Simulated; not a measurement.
# Th6Ga4, PBE: a self-consistent calculation at fixed positions

Program: an electronic-structure code (development build), plane waves with its own PAW datasets. The cell matches entry 1522654 of the Crystallography Open Database, at 1.019 times its volume per atom.

## Input

Lengths are in Å, energies in eV and positions fractional. Keys for the starting density, mixing and convergence are left out.

```yaml
crystal:
  lattice:
    - [8.049348, 0.0, 0.0]
    - [0.0, 8.049348, 0.0]
    - [0.0, 0.0, 4.250056]
  atoms:
    - { symbol: Th, position: [0.0, 0.0, 0.0] }
    - { symbol: Th, position: [0.5, 0.5, 0.0] }
    - { symbol: Ga, position: [0.3827, 0.8827, 0.0] }
    - { symbol: Ga, position: [0.1173, 0.3827, 0.0] }
    - { symbol: Ga, position: [0.6173, 0.1173, 0.0] }
    - { symbol: Ga, position: [0.8827, 0.6173, 0.0] }
    - { symbol: Th, position: [0.1768, 0.6768, 0.5] }
    - { symbol: Th, position: [0.3232, 0.1768, 0.5] }
    - { symbol: Th, position: [0.8232, 0.3232, 0.5] }
    - { symbol: Th, position: [0.6768, 0.8232, 0.5] }
kpoints:
  mp_grid: { grid: [3, 3, 4], shift: [0.0, 0.0, 0.5] }
magnetization:
  spin_polarized: false
scf:
  occupations: { method: fermi_dirac }
  lower_state_search: "off"
hamiltonian:
  pseudopotentials: { kind: paw }
  xc: pbe
basis:
  ecutwfc: 420
```

## Result

- Free energy: -94538.3498 eV per cell, -9453.8350 eV per atom (its zero depends on the PAW datasets)
- Energy extrapolated to zero smearing: -94538.1250 eV per cell
- Valence electrons: 124
- k-points at the start of the run: 6
- Spin: not polarised

Electrons near each atom are the smooth valence density's integral over a sphere (radii in Å: Th 1.40, Ga 1.40). The spheres may overlap, only waves up to 11 Å⁻¹ are summed, and the values aren't ionic charges.

| Atom | Electrons |
|---|---|
| Th 1 | 8.57 |
| Th 2 | 8.57 |
| Ga 3 | 12.16 |
| Ga 4 | 12.16 |
| Ga 5 | 12.16 |
| Ga 6 | 12.16 |
| Th 7 | 8.53 |
| Th 8 | 8.53 |
| Th 9 | 8.53 |
| Th 10 | 8.53 |

Long-wave Fourier components of the smooth valence density, as its integral over the cell times exp(-iG·r), in electrons:

| h k l | d, Å | Re | Im |
|---|---|---|---|
| 1 1 0 | 5.692 | -15.1 | 0.00 |
| 1 -1 0 | 5.692 | -15.1 | 0.00 |
| 0 0 1 | 4.250 | 29.8 | 0.00 |
| 0 2 0 | 4.025 | 1.37 | 0.00 |
| 2 0 0 | 4.025 | 1.37 | 0.00 |
| 1 2 0 | 3.600 | 11.9 | 0.00 |
| 1 -2 0 | 3.600 | -11.9 | 0.00 |
| 2 1 0 | 3.600 | -11.9 | 0.00 |
| 2 -1 0 | 3.600 | 11.9 | 0.00 |
| 1 1 1 | 3.405 | -8.03 | 0.00 |
| 1 1 -1 | 3.405 | -8.03 | 0.00 |
| 1 -1 1 | 3.405 | -8.03 | 0.00 |
| 1 -1 -1 | 3.405 | -8.03 | 0.00 |
| 0 2 1 | 2.922 | 19.1 | 0.00 |

This state isn't known to be the ground state.
